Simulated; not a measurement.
# B4Os6Lu2, r2SCAN: a self-consistent calculation at fixed positions

Program: an electronic-structure code (development build), plane waves with its own PAW datasets. The cell is disordered. It was generated, and needn't be a real material.

## Input

Lengths are in Å, energies in eV and positions fractional. Keys for the starting density, mixing and convergence are left out.

```yaml
crystal:
  lattice:
    - [4.888134, 0.407994, -0.338318]
    - [-1.153895, 6.680895, 0.403614]
    - [0.036668, 0.728317, 5.500897]
  atoms:
    - { symbol: B, position: [0.368329, 0.113675, 0.670867] }
    - { symbol: B, position: [0.155593, 0.596327, 0.777025] }
    - { symbol: B, position: [0.141819, 0.380849, 0.553002] }
    - { symbol: B, position: [0.456479, 0.500346, 0.386784] }
    - { symbol: Os, position: [0.05403, 0.115528, 0.370094] }
    - { symbol: Os, position: [0.732085, 0.791364, 0.422154] }
    - { symbol: Os, position: [0.241108, 0.283794, 0.946564] }
    - { symbol: Os, position: [0.552115, 0.139974, 0.308015] }
    - { symbol: Os, position: [0.736831, 0.288933, 0.781715] }
    - { symbol: Os, position: [0.229167, 0.765803, 0.399496] }
    - { symbol: Lu, position: [0.962395, 0.914267, 0.85479] }
    - { symbol: Lu, position: [0.88329, 0.49743, 0.167925] }
kpoints:
  mp_grid: { grid: [4, 3, 4], shift: [0.0, 0.0, 0.0] }
magnetization:
  spin_polarized: false
scf:
  occupations: { method: tetrahedron }
  lower_state_search: "off"
hamiltonian:
  pseudopotentials: { kind: paw }
  xc: r2scan
basis:
  ecutwfc: 500
```

## Result

- Free energy: -98492.7655 eV per cell, -8207.7305 eV per atom (its zero depends on the PAW datasets)
- Valence electrons: 158
- k-points at the start of the run: 26
- Spin: not polarised

Electrons near each atom are the smooth valence density's integral over a sphere (radii in Å: B 1.15, Os 1.40, Lu 1.40). The spheres may overlap, only waves up to 11 Å⁻¹ are summed, and the values aren't ionic charges.

| Atom | Electrons |
|---|---|
| B 1 | 3.00 |
| B 2 | 2.70 |
| B 3 | 3.02 |
| B 4 | 2.72 |
| Os 5 | 15.44 |
| Os 6 | 15.19 |
| Os 7 | 15.27 |
| Os 8 | 15.19 |
| Os 9 | 14.90 |
| Os 10 | 15.21 |
| Lu 11 | 23.07 |
| Lu 12 | 23.32 |

Long-wave Fourier components of the smooth valence density, as its integral over the cell times exp(-iG·r), in electrons:

| h k l | d, Å | Re | Im |
|---|---|---|---|
| 0 1 0 | 6.649 | 10.3 | -10.7 |
| 0 0 1 | 5.448 | -1.76 | -17.0 |
| 1 0 0 | 4.893 | 35.3 | 13.2 |
| 0 1 1 | 4.653 | -7.81 | -4.22 |
| 1 -1 0 | 4.108 | 4.59 | -18.6 |
| 0 1 -1 | 3.880 | -17.1 | -27.7 |
| 1 1 0 | 3.793 | -0.56 | 5.26 |
| 1 0 -1 | 3.704 | 13.6 | -1.63 |
| 1 0 1 | 3.580 | 18.8 | 8.07 |
| 1 -1 -1 | 3.530 | 11.2 | -30.9 |
| 0 2 0 | 3.324 | -7.92 | 11.0 |
| 1 1 1 | 3.233 | -23.6 | 27.5 |
| 0 2 1 | 3.102 | -9.95 | 7.58 |
| 1 -1 1 | 3.077 | 0.61 | 9.38 |

This state isn't known to be the ground state.
